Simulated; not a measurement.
# SeY, a composed functional: a self-consistent calculation at fixed positions

Program: an electronic-structure code (development build), plane waves with its own PAW datasets. The cell is a known structure type with other elements put in, at an estimated volume. It was generated, and needn't be a real material.

## Input

Lengths are in Å, energies in eV and positions fractional. Keys for the starting density, mixing and convergence are left out.

```yaml
crystal:
  lattice:
    - [0.0, 2.869293, 2.869293]
    - [2.869293, 0.0, 2.869293]
    - [2.869293, 2.869293, 0.0]
  atoms:
    - { symbol: Se, position: [0.5, 0.5, 0.5] }
    - { symbol: "Y", position: [0.0, 0.0, 0.0] }
kpoints:
  mp_grid: { grid: [3, 3, 3], shift: [0, 0, 0] }
magnetization:
  spin_polarized: false
scf:
  occupations: { method: fermi_dirac, width: 0.0388 }
hamiltonian:
  pseudopotentials: { kind: paw }
  xc:
    exchange: pbe
    correlation: pbe
    exx: { coeff: 0.412, omega: 0.281 }
basis:
  ecutwfc: 420
```

## Result

The hybrid ran on the mesh above. Its free energy and density were then corrected to a 5×5×5 mesh, by adding the change that a PBE run showed between the two meshes.

- Free energy: -9328.2356 eV per cell, -4664.1178 eV per atom (its zero depends on the PAW datasets)
- Valence electrons: 27
- k-points at the start of the run: 4
- Spin: not polarised

Electrons near each atom are the smooth valence density's integral over a sphere (radii in Å: Se 1.40, Y 1.40). The spheres may overlap, only waves up to 11 Å⁻¹ are summed, and the values aren't ionic charges.

| Atom | Electrons |
|---|---|
| Se 1 | 15.28 |
| Y 2 | 8.83 |

Long-wave Fourier components of the smooth valence density, as its integral over the cell times exp(-iG·r), in electrons:

| h k l | d, Å | Re | Im |
|---|---|---|---|
| 0 0 1 | 3.313 | -5.82 | 0.00 |
| 0 1 0 | 3.313 | -5.82 | 0.00 |
| 1 0 0 | 3.313 | -5.82 | 0.00 |
| 1 1 1 | 3.313 | -5.82 | 0.00 |
| 0 1 1 | 2.869 | 15.5 | 0.00 |
| 1 0 1 | 2.869 | 15.5 | 0.00 |
| 1 1 0 | 2.869 | 15.5 | 0.00 |
| 0 1 -1 | 2.029 | 10.8 | 0.00 |
| 1 0 -1 | 2.029 | 10.8 | 0.00 |
| 1 1 2 | 2.029 | 10.8 | 0.00 |
| 1 2 1 | 2.029 | 10.8 | 0.00 |
| 1 -1 0 | 2.029 | 10.8 | 0.00 |
| 2 1 1 | 2.029 | 10.8 | 0.00 |
| 0 1 2 | 1.730 | -4.58 | 0.00 |

This state isn't known to be the ground state.
